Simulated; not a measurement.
# SrMnO2, PBE0: a self-consistent calculation at fixed positions

Program: an electronic-structure code (development build), plane waves with its own PAW datasets. The cell is a known structure type with other elements put in, then strained and with its atoms displaced. It was generated, and needn't be a real material.

## Input

Lengths are in Å, energies in eV and positions fractional. Keys for the starting density, mixing and convergence are left out.

```yaml
crystal:
  lattice:
    - [3.989736, 0.028132, 0.009543]
    - [0.028132, 3.96622, -0.019819]
    - [0.008309, -0.017255, 3.454464]
  atoms:
    - { symbol: Sr, position: [0.44275, 0.439142, 0.465592] }
    - { symbol: Mn, position: [0.96569, 0.017155, 0.054963], spin: 4.5 }
    - { symbol: O, position: [0.498267, 0.012473, 0.002318] }
    - { symbol: O, position: [0.023954, 0.453526, 0.008133] }
kpoints:
  mp_grid: { grid: [3, 3, 3], shift: [0, 0, 0] }
magnetization:
  spin_polarized: true
scf:
  occupations: { method: fermi_dirac }
hamiltonian:
  pseudopotentials: { kind: paw }
  xc: pbe0
basis:
  ecutwfc: 420
```

## Result

The hybrid ran on the mesh above. Its free energy and density were then corrected to a 5×5×5 mesh, by adding the change that a PBE run showed between the two meshes.

- Free energy: -8582.1741 eV per cell, -2145.5435 eV per atom (its zero depends on the PAW datasets)
- Valence electrons: 37
- k-points at the start of the run: 14
- Spin: collinear
- Total spin moment of the cell: about 3.9 μB

Electrons near each atom are the smooth valence density's integral over a sphere (radii in Å: Sr 1.40, Mn 1.40, O 0.95). The spheres may overlap, only waves up to 11 Å⁻¹ are summed, and the values aren't ionic charges. The spin moments are the program's own, from other spheres that don't overlap.

| Atom | Electrons | Spin moment, μB |
|---|---|---|
| Sr 1 | 8.24 | 0.00 |
| Mn 2 | 15.08 | 3.25 |
| O 3 | 5.76 | 0.01 |
| O 4 | 5.80 | 0.03 |

Long-wave Fourier components of the smooth valence density, as its integral over the cell times exp(-iG·r), in electrons:

| h k l | d, Å | Re | Im |
|---|---|---|---|
| 1 0 0 | 3.989 | 5.69 | -0.47 |
| 0 1 0 | 3.966 | 6.22 | -5.52 |
| 0 0 1 | 3.454 | 15.0 | -5.24 |
| 1 1 0 | 2.833 | 4.41 | 3.69 |
| 1 -1 0 | 2.793 | 5.40 | 4.58 |
| 0 1 -1 | 2.618 | 13.2 | 1.21 |
| 1 0 1 | 2.618 | 12.5 | 0.07 |
| 1 0 -1 | 2.605 | 11.7 | 5.04 |
| 0 1 1 | 2.592 | 11.6 | -3.31 |
| 1 1 -1 | 2.194 | -1.90 | 1.69 |
| 1 1 1 | 2.186 | -0.51 | -4.26 |
| 1 -1 1 | 2.183 | -0.98 | 0.66 |
| 1 -1 -1 | 2.161 | -2.81 | 6.61 |
| 2 0 0 | 1.995 | 14.6 | 3.84 |

This state isn't known to be the ground state.
